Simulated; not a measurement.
# Mn4As2, a composed functional: a self-consistent calculation at fixed positions

Program: an electronic-structure code (development build), plane waves with its own PAW datasets. The cell is a known structure type with other elements put in, at an estimated volume. It was generated, and needn't be a real material.

## Input

Lengths are in Å, energies in eV and positions fractional. Keys for the starting density, mixing and convergence are left out.

```yaml
crystal:
  lattice:
    - [3.696877, 0.0, 0.0]
    - [0.0, 3.696877, 0.0]
    - [0.0, 0.0, 6.528375]
  atoms:
    - { symbol: Mn, position: [0.0, 0.0, 0.0], spin: 4.5 }
    - { symbol: Mn, position: [0.5, 0.5, 0.0], spin: 4.5 }
    - { symbol: Mn, position: [0.5, 0.0, 0.675], spin: 4.5 }
    - { symbol: Mn, position: [0.0, 0.5, 0.325], spin: 4.5 }
    - { symbol: As, position: [0.5, 0.0, 0.275] }
    - { symbol: As, position: [0.0, 0.5, 0.725] }
kpoints:
  mp_grid: { grid: [5, 5, 3], shift: [0, 0, 0] }
magnetization:
  spin_polarized: true
scf:
  occupations: { method: methfessel_paxton, width: 0.0109 }
hamiltonian:
  pseudopotentials: { kind: paw }
  xc:
    exchange: pbe
    correlation: pbe
    exx: { coeff: 0.102, omega: 0.305 }
basis:
  ecutwfc: 420
```

## Result

- Free energy: -25307.7368 eV per cell, -4217.9561 eV per atom (its zero depends on the PAW datasets)
- Energy extrapolated to zero smearing: -25307.7368 eV per cell
- Valence electrons: 90
- k-points at the start of the run: 12
- Spin: collinear
- Total spin moment of the cell: about 2.1 μB

Electrons near each atom are the smooth valence density's integral over a sphere (radii in Å: Mn 1.40, As 1.40). The spheres may overlap, only waves up to 11 Å⁻¹ are summed, and the values aren't ionic charges. The spin moments are the program's own, from other spheres that don't overlap.

| Atom | Electrons | Spin moment, μB |
|---|---|---|
| Mn 1 | 14.67 | -2.94 |
| Mn 2 | 14.67 | -2.94 |
| Mn 3 | 14.25 | 3.87 |
| Mn 4 | 14.25 | 3.87 |
| As 5 | 14.42 | 0.01 |
| As 6 | 14.42 | 0.01 |

Long-wave Fourier components of the smooth valence density, as its integral over the cell times exp(-iG·r), in electrons:

| h k l | d, Å | Re | Im |
|---|---|---|---|
| 0 0 1 | 6.528 | 10.8 | 0.00 |
| 0 0 2 | 3.264 | -11.1 | 0.00 |
| 0 1 1 | 3.217 | 0.00 | -1.56 |
| 0 1 -1 | 3.217 | 0.00 | 1.56 |
| 1 0 1 | 3.217 | 0.00 | 1.56 |
| 1 0 -1 | 3.217 | 0.00 | -1.56 |
| 1 1 0 | 2.614 | -18.2 | 0.00 |
| 1 -1 0 | 2.614 | -18.2 | 0.00 |
| 0 1 2 | 2.447 | 0.00 | -9.15 |
| 0 1 -2 | 2.447 | 0.00 | 9.15 |
| 1 0 2 | 2.447 | 0.00 | 9.15 |
| 1 0 -2 | 2.447 | 0.00 | -9.15 |
| 1 1 1 | 2.427 | 28.6 | 0.00 |
| 1 1 -1 | 2.427 | 28.6 | 0.00 |

This state isn't known to be the ground state.
